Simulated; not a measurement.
# Sb2Sn2, PBE: a self-consistent calculation at fixed positions

Program: an electronic-structure code (development build), plane waves with its own PAW datasets. The cell is a known structure type with other elements put in, at an estimated volume. It was generated, and needn't be a real material.

## Input

Lengths are in Å, energies in eV and positions fractional. Keys for the starting density, mixing and convergence are left out.

```yaml
crystal:
  lattice:
    - [5.14682, 0.0, 0.0]
    - [0.0, 5.14682, 0.0]
    - [0.0, 0.0, 4.4048]
  atoms:
    - { symbol: Sb, position: [0.5, 0.5, 0.0] }
    - { symbol: Sn, position: [0.0, 0.5, 0.5] }
    - { symbol: Sn, position: [0.5, 0.0, 0.5] }
    - { symbol: Sb, position: [0.0, 0.0, 0.0] }
kpoints:
  mp_grid: { grid: [4, 4, 4], shift: [0.5, 0.5, 0.0] }
magnetization:
  spin_polarized: false
scf:
  occupations: { method: fermi_dirac }
  lower_state_search: "off"
hamiltonian:
  pseudopotentials: { kind: paw }
  xc: pbe
basis:
  ecutwfc: 420
```

## Result

- Free energy: -25016.8479 eV per cell, -6254.2120 eV per atom (its zero depends on the PAW datasets)
- Energy extrapolated to zero smearing: -25016.8006 eV per cell
- Valence electrons: 58
- k-points at the start of the run: 9
- Spin: not polarised

Electrons near each atom are the smooth valence density's integral over a sphere (radii in Å: Sb 1.40, Sn 1.40). The spheres may overlap, only waves up to 11 Å⁻¹ are summed, and the values aren't ionic charges.

| Atom | Electrons |
|---|---|
| Sb 1 | 12.92 |
| Sn 2 | 12.05 |
| Sn 3 | 12.05 |
| Sb 4 | 12.92 |

Long-wave Fourier components of the smooth valence density, as its integral over the cell times exp(-iG·r), in electrons:

| h k l | d, Å | Re | Im |
|---|---|---|---|
| 0 0 1 | 4.405 | 1.73 | 0.00 |
| 1 1 0 | 3.639 | 1.63 | 0.00 |
| 1 -1 0 | 3.639 | 1.63 | 0.00 |
| 1 1 1 | 2.806 | 31.9 | 0.00 |
| 1 1 -1 | 2.806 | 31.9 | 0.00 |
| 1 -1 1 | 2.806 | 31.9 | 0.00 |
| 1 -1 -1 | 2.806 | 31.9 | 0.00 |
| 0 2 0 | 2.573 | 29.4 | 0.00 |
| 2 0 0 | 2.573 | 29.4 | 0.00 |
| 0 2 1 | 2.222 | 1.24 | 0.00 |
| 0 2 -1 | 2.222 | 1.24 | 0.00 |
| 2 0 1 | 2.222 | 1.24 | 0.00 |
| 2 0 -1 | 2.222 | 1.24 | 0.00 |
| 0 0 2 | 2.202 | 24.8 | 0.00 |

This state isn't known to be the ground state.
